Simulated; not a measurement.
# IrBr3, PBE: a self-consistent calculation at fixed positions

Program: an electronic-structure code (development build), plane waves with its own PAW datasets. The cell is a known structure type with other elements put in, then strained and with its atoms displaced. It was generated, and needn't be a real material.

## Input

Lengths are in Å, energies in eV and positions fractional. Keys for the starting density, mixing and convergence are left out.

```yaml
crystal:
  lattice:
    - [4.98053, 0.029277, 0.040913]
    - [0.029277, 5.070783, 0.024406]
    - [0.040913, 0.024406, 5.080943]
  atoms:
    - { symbol: Ir, position: [0.007596, 0.90914, 0.013362] }
    - { symbol: Br, position: [0.9334, 0.442278, 0.452404] }
    - { symbol: Br, position: [0.425231, 0.050551, 0.533232] }
    - { symbol: Br, position: [0.455374, 0.454341, 0.068859] }
kpoints:
  mp_grid: { grid: [4, 4, 4], shift: [0.5, 0.0, 0.0] }
magnetization:
  spin_polarized: false
scf:
  occupations: { method: fermi_dirac }
  lower_state_search: "off"
hamiltonian:
  pseudopotentials: { kind: paw }
  xc: pbe
basis:
  ecutwfc: 420
```

## Result

- Free energy: -20278.3238 eV per cell, -5069.5810 eV per atom (its zero depends on the PAW datasets)
- Energy extrapolated to zero smearing: -20278.1222 eV per cell
- Valence electrons: 38
- k-points at the start of the run: 32
- Spin: not polarised

Electrons near each atom are the smooth valence density's integral over a sphere (radii in Å: Ir 1.40, Br 1.40). The spheres may overlap, only waves up to 11 Å⁻¹ are summed, and the values aren't ionic charges.

| Atom | Electrons |
|---|---|
| Ir 1 | 15.15 |
| Br 2 | 5.80 |
| Br 3 | 5.80 |
| Br 4 | 5.79 |

Long-wave Fourier components of the smooth valence density, as the integral over the cell of the density times exp(-iG·r), in electrons:

| h k l | d, Å | Re | Im |
|---|---|---|---|
| 0 0 1 | 5.080 | 8.44 | -3.70 |
| 0 1 0 | 5.070 | 6.72 | 2.65 |
| 1 0 0 | 4.980 | 8.87 | -2.34 |
| 0 1 1 | 3.606 | 6.19 | 10.0 |
| 1 0 1 | 3.585 | 8.45 | -2.48 |
| 1 1 0 | 3.574 | 6.74 | 4.47 |
| 0 1 -1 | 3.572 | 6.28 | 5.16 |
| 1 -1 0 | 3.533 | 6.68 | -9.36 |
| 1 0 -1 | 3.528 | 7.83 | -0.08 |
| 1 1 1 | 2.948 | 15.3 | 6.69 |
| 1 -1 1 | 2.907 | 14.4 | -5.00 |
| 1 1 -1 | 2.898 | 14.0 | 9.74 |
| 1 -1 -1 | 2.894 | 14.4 | -2.28 |
| 0 0 2 | 2.540 | 12.7 | -2.51 |

This state isn't known to be the ground state.
